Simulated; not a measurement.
# VF6Cs2Tl, PBE +U: a self-consistent calculation at fixed positions

Program: an electronic-structure code (development build), plane waves with its own PAW datasets. The cell matches entry 1534151 of the Crystallography Open Database, at 1.020 times its volume per atom.

## Input

Lengths are in Å, energies in eV and positions fractional. Keys for the starting density, mixing and convergence are left out.

```yaml
crystal:
  lattice:
    - [0.0, 4.646941, 4.646941]
    - [4.646941, 0.0, 4.646941]
    - [4.646941, 4.646941, 0.0]
  atoms:
    - { symbol: V, position: [0.0, 0.0, 0.0] }
    - { symbol: F, position: [0.79, 0.21, 0.21] }
    - { symbol: F, position: [0.21, 0.79, 0.21] }
    - { symbol: F, position: [0.21, 0.79, 0.79] }
    - { symbol: F, position: [0.79, 0.21, 0.79] }
    - { symbol: F, position: [0.21, 0.21, 0.79] }
    - { symbol: F, position: [0.79, 0.79, 0.21] }
    - { symbol: Cs, position: [0.25, 0.25, 0.25] }
    - { symbol: Cs, position: [0.75, 0.75, 0.75] }
    - { symbol: Tl, position: [0.5, 0.5, 0.5] }
kpoints:
  mp_grid: { grid: [4, 4, 4], shift: [0.0, 0.0, 0.0] }
magnetization:
  spin_polarized: true
scf:
  occupations: { method: fermi_dirac }
hamiltonian:
  pseudopotentials: { kind: paw }
  xc: pbe
  hubbard:
    projectors: all-electron-ortho-atomic
    sites: [{ species: V, l: d, u_eff: 5.15 }, { species: F, l: p, u_eff: 0.0 }]
    v: [{ species: [V, F], l: [d, p], v: 0.29, r_cut: 2.342 }]
basis:
  ecutwfc: 420
```

## Result

- Free energy: -30556.0635 eV per cell, -3055.6064 eV per atom (its zero depends on the PAW datasets)
- Energy extrapolated to zero smearing: -30556.0635 eV per cell
- Valence electrons: 86
- k-points at the start of the run: 36 (the crystal's symmetry wasn't imposed)
- Spin: collinear
- Total spin moment of the cell: about 2.0 μB

Electrons near each atom are the smooth valence density's integral over a sphere (radii in Å: V 1.40, F 0.96, Cs 1.40, Tl 1.40). The spheres may overlap, only waves up to 11 Å⁻¹ are summed, and the values aren't ionic charges. The spin moments are the program's own, from other spheres that don't overlap.

| Atom | Electrons | Spin moment, μB |
|---|---|---|
| V 1 | 12.80 | 1.54 |
| F 2 | 6.72 | 0.00 |
| F 3 | 6.72 | 0.00 |
| F 4 | 6.72 | 0.00 |
| F 5 | 6.72 | 0.00 |
| F 6 | 6.72 | 0.00 |
| F 7 | 6.72 | 0.00 |
| Cs 8 | 6.69 | 0.00 |
| Cs 9 | 6.69 | 0.00 |
| Tl 10 | 11.14 | 0.00 |

Long-wave Fourier components of the smooth valence density, as its integral over the cell times exp(-iG·r), in electrons:

| h k l | d, Å | Re | Im |
|---|---|---|---|
| 0 0 1 | 5.366 | 10.3 | 0.00 |
| 0 1 0 | 5.366 | 10.3 | 0.00 |
| 1 0 0 | 5.366 | 10.3 | 0.00 |
| 1 1 1 | 5.366 | 10.3 | 0.00 |
| 0 1 1 | 4.647 | 23.4 | 0.00 |
| 1 0 1 | 4.647 | 23.4 | 0.00 |
| 1 1 0 | 4.647 | 23.4 | 0.00 |
| 0 1 -1 | 3.286 | 14.6 | 0.00 |
| 1 0 -1 | 3.286 | 14.5 | 0.00 |
| 1 1 2 | 3.286 | 14.5 | 0.00 |
| 1 2 1 | 3.286 | 14.6 | 0.00 |
| 1 -1 0 | 3.286 | 14.6 | 0.00 |
| 2 1 1 | 3.286 | 14.5 | 0.00 |
| 0 1 2 | 2.802 | -0.73 | 0.00 |

This state isn't known to be the ground state.
